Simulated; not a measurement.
# YOs2Si2, a composed functional: a self-consistent calculation at fixed positions

Program: an electronic-structure code (development build), plane waves with its own PAW datasets. The cell matches entry 1538234 of the Crystallography Open Database, at 1.041 times its volume per atom.

## Input

Lengths are in Å, energies in eV and positions fractional. Keys for the starting density, mixing and convergence are left out.

```yaml
crystal:
  lattice:
    - [0.0, 4.190559, 0.0]
    - [4.190559, 0.0, 0.0]
    - [2.09528, 2.09528, -4.91003]
  atoms:
    - { symbol: "Y", position: [0.0, 0.0, 0.0] }
    - { symbol: Os, position: [0.75, 0.25, 0.5] }
    - { symbol: Os, position: [0.25, 0.75, 0.5] }
    - { symbol: Si, position: [0.375, 0.375, 0.25] }
    - { symbol: Si, position: [0.625, 0.625, 0.75] }
kpoints:
  mp_grid: { grid: [3, 3, 3], shift: [0, 0, 0] }
magnetization:
  spin_polarized: false
scf:
  occupations: { method: fermi_dirac }
hamiltonian:
  pseudopotentials: { kind: paw }
  xc:
    exchange: pbe
    correlation: pbe
    exx: { coeff: 0.474, omega: 0.31 }
basis:
  ecutwfc: 420
```

## Result

The hybrid ran on the mesh above. Its free energy and density were then corrected to a 5×5×4 mesh, by adding the change that a PBE run showed between the two meshes.

- Free energy: -27905.2921 eV per cell, -5581.0584 eV per atom (its zero depends on the PAW datasets)
- Valence electrons: 51
- k-points at the start of the run: 6
- Spin: not polarised

Electrons near each atom are the smooth valence density's integral over a sphere (radii in Å: Y 1.40, Os 1.40, Si 1.40). The spheres may overlap, only waves up to 11 Å⁻¹ are summed, and the values aren't ionic charges.

| Atom | Electrons |
|---|---|
| Y 1 | 8.74 |
| Os 2 | 15.09 |
| Os 3 | 15.09 |
| Si 4 | 3.97 |
| Si 5 | 3.97 |

Long-wave Fourier components of the smooth valence density, as its integral over the cell times exp(-iG·r), in electrons:

| h k l | d, Å | Re | Im |
|---|---|---|---|
| 0 0 1 | 4.910 | -17.9 | 0.00 |
| 0 1 0 | 3.854 | 4.05 | 0.00 |
| 0 1 1 | 3.854 | 4.05 | 0.00 |
| 1 0 0 | 3.854 | 4.05 | 0.00 |
| 1 0 1 | 3.854 | 4.05 | 0.00 |
| 1 1 1 | 2.963 | -10.9 | 0.00 |
| 1 -1 0 | 2.963 | -10.9 | 0.00 |
| 1 0 -1 | 2.580 | 5.15 | 0.00 |
| 0 1 2 | 2.580 | 5.16 | 0.00 |
| 0 1 -1 | 2.580 | 5.15 | 0.00 |
| 1 0 2 | 2.580 | 5.16 | 0.00 |
| 1 1 0 | 2.537 | 19.0 | 0.00 |
| 1 1 2 | 2.537 | 19.0 | 0.00 |
| 1 -1 -1 | 2.537 | 19.0 | 0.00 |

This state isn't known to be the ground state.
